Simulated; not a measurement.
# Zn4As8, r2SCAN with spin-orbit coupling: a self-consistent calculation at fixed positions

Program: an electronic-structure code (development build), plane waves with its own PAW datasets. The cell is a known structure type with other elements put in, at an estimated volume. It was generated, and needn't be a real material.

## Input

Lengths are in Å, energies in eV and positions fractional. Keys for the starting density, mixing and convergence are left out.

```yaml
crystal:
  lattice:
    - [5.831472, 0.0, 0.0]
    - [0.0, 5.831472, 0.0]
    - [0.0, 0.0, 5.831472]
  atoms:
    - { symbol: Zn, position: [0.0, 0.0, 0.0] }
    - { symbol: Zn, position: [0.5, 0.0, 0.5] }
    - { symbol: Zn, position: [0.5, 0.5, 0.0] }
    - { symbol: Zn, position: [0.0, 0.5, 0.5] }
    - { symbol: As, position: [0.394, 0.394, 0.394] }
    - { symbol: As, position: [0.106, 0.606, 0.894] }
    - { symbol: As, position: [0.894, 0.106, 0.606] }
    - { symbol: As, position: [0.606, 0.894, 0.106] }
    - { symbol: As, position: [0.606, 0.606, 0.606] }
    - { symbol: As, position: [0.894, 0.394, 0.106] }
    - { symbol: As, position: [0.106, 0.894, 0.394] }
    - { symbol: As, position: [0.394, 0.106, 0.894] }
kpoints:
  mp_grid: { grid: [3, 3, 3], shift: [0.5, 0.5, 0.5] }
magnetization:
  noncollinear: true
  spin_orbit: true
scf:
  occupations: { method: fermi_dirac }
hamiltonian:
  pseudopotentials: { kind: paw_fr }
  xc: r2scan
basis:
  ecutwfc: 500
```

## Result

- Free energy: -52182.4411 eV per cell, -4348.5368 eV per atom (its zero depends on the PAW datasets)
- Energy extrapolated to zero smearing: -52182.3524 eV per cell
- Valence electrons: 168
- k-points at the start of the run: 4
- Spin: spinor wavefunctions, with every site's spin moment under 0.01 μB

Electrons near each atom are the smooth valence density's integral over a sphere (radii in Å: Zn 1.40, As 1.40). The spheres may overlap, only waves up to 11 Å⁻¹ are summed, and the values aren't ionic charges.

| Atom | Electrons |
|---|---|
| Zn 1 | 11.77 |
| Zn 2 | 11.77 |
| Zn 3 | 11.77 |
| Zn 4 | 11.77 |
| As 5 | 14.42 |
| As 6 | 14.42 |
| As 7 | 14.42 |
| As 8 | 14.42 |
| As 9 | 14.42 |
| As 10 | 14.42 |
| As 11 | 14.42 |
| As 12 | 14.42 |

Long-wave Fourier components of the smooth valence density, as the integral over the cell of the density times exp(-iG·r), in electrons:

| h k l | d, Å | Re | Im |
|---|---|---|---|
| 1 1 1 | 3.367 | -6.08 | 0.00 |
| 1 1 -1 | 3.367 | -6.08 | 0.00 |
| 1 -1 1 | 3.367 | -6.08 | 0.00 |
| 1 -1 -1 | 3.367 | -6.08 | 0.00 |
| 0 0 2 | 2.916 | 51.9 | 0.00 |
| 0 2 0 | 2.916 | 51.9 | 0.00 |
| 2 0 0 | 2.916 | 51.9 | 0.00 |
| 0 2 1 | 2.608 | 43.8 | 0.00 |
| 0 2 -1 | 2.608 | -43.8 | 0.00 |
| 1 0 2 | 2.608 | 43.8 | 0.00 |
| 1 0 -2 | 2.608 | -43.8 | 0.00 |
| 2 1 0 | 2.608 | 43.8 | 0.00 |
| 2 -1 0 | 2.608 | -43.8 | 0.00 |
| 1 2 1 | 2.381 | -31.9 | 0.00 |

This state isn't known to be the ground state.
